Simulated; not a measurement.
# Si2Zr2S2, r2SCAN: a self-consistent calculation at fixed positions

Program: an electronic-structure code (development build), plane waves with its own PAW datasets. The cell is a known structure type with other elements put in, at an estimated volume. It was generated, and needn't be a real material.

## Input

Lengths are in Å, energies in eV and positions fractional. Keys for the starting density, mixing and convergence are left out.

```yaml
crystal:
  lattice:
    - [3.578879, 0.0, 0.0]
    - [0.0, 3.578879, 0.0]
    - [0.0, 0.0, 7.931034]
  atoms:
    - { symbol: Si, position: [0.0, 0.0, 0.0] }
    - { symbol: Si, position: [0.5, 0.5, 0.0] }
    - { symbol: Zr, position: [0.0, 0.5, 0.277] }
    - { symbol: Zr, position: [0.5, 0.0, 0.723] }
    - { symbol: S, position: [0.0, 0.5, 0.622] }
    - { symbol: S, position: [0.5, 0.0, 0.378] }
kpoints:
  mp_grid: { grid: [5, 5, 3], shift: [0.5, 0.5, 0.0] }
magnetization:
  spin_polarized: false
scf:
  occupations: { method: fermi_dirac }
  lower_state_search: "off"
hamiltonian:
  pseudopotentials: { kind: paw }
  xc: r2scan
basis:
  ecutwfc: 500
```

## Result

- Free energy: -11487.8957 eV per cell, -1914.6493 eV per atom (its zero depends on the PAW datasets)
- Energy extrapolated to zero smearing: -11487.8647 eV per cell
- Valence electrons: 44
- k-points at the start of the run: 12
- Spin: not polarised

Electrons near each atom are the smooth valence density's integral over a sphere (radii in Å: Si 1.40, Zr 1.40, S 1.32). The spheres may overlap, only waves up to 11 Å⁻¹ are summed, and the values aren't ionic charges.

| Atom | Electrons |
|---|---|
| Si 1 | 3.58 |
| Si 2 | 3.58 |
| Zr 3 | 10.06 |
| Zr 4 | 10.06 |
| S 5 | 5.55 |
| S 6 | 5.55 |

Long-wave Fourier components of the smooth valence density, as its integral over the cell times exp(-iG·r), in electrons:

| h k l | d, Å | Re | Im |
|---|---|---|---|
| 0 0 1 | 7.931 | -4.52 | 0.00 |
| 0 0 2 | 3.966 | -10.4 | 0.00 |
| 0 1 1 | 3.262 | 0.00 | 8.56 |
| 0 1 -1 | 3.262 | 0.00 | -8.56 |
| 1 0 1 | 3.262 | 0.00 | -8.56 |
| 1 0 -1 | 3.262 | 0.00 | 8.56 |
| 0 1 2 | 2.657 | 0.00 | 0.94 |
| 0 1 -2 | 2.657 | 0.00 | -0.94 |
| 1 0 2 | 2.657 | 0.00 | -0.94 |
| 1 0 -2 | 2.657 | 0.00 | 0.94 |
| 0 0 3 | 2.644 | 8.72 | 0.00 |
| 1 1 0 | 2.531 | -12.0 | 0.00 |
| 1 -1 0 | 2.531 | -12.0 | 0.00 |
| 1 1 1 | 2.411 | 4.75 | 0.00 |

This state isn't known to be the ground state.
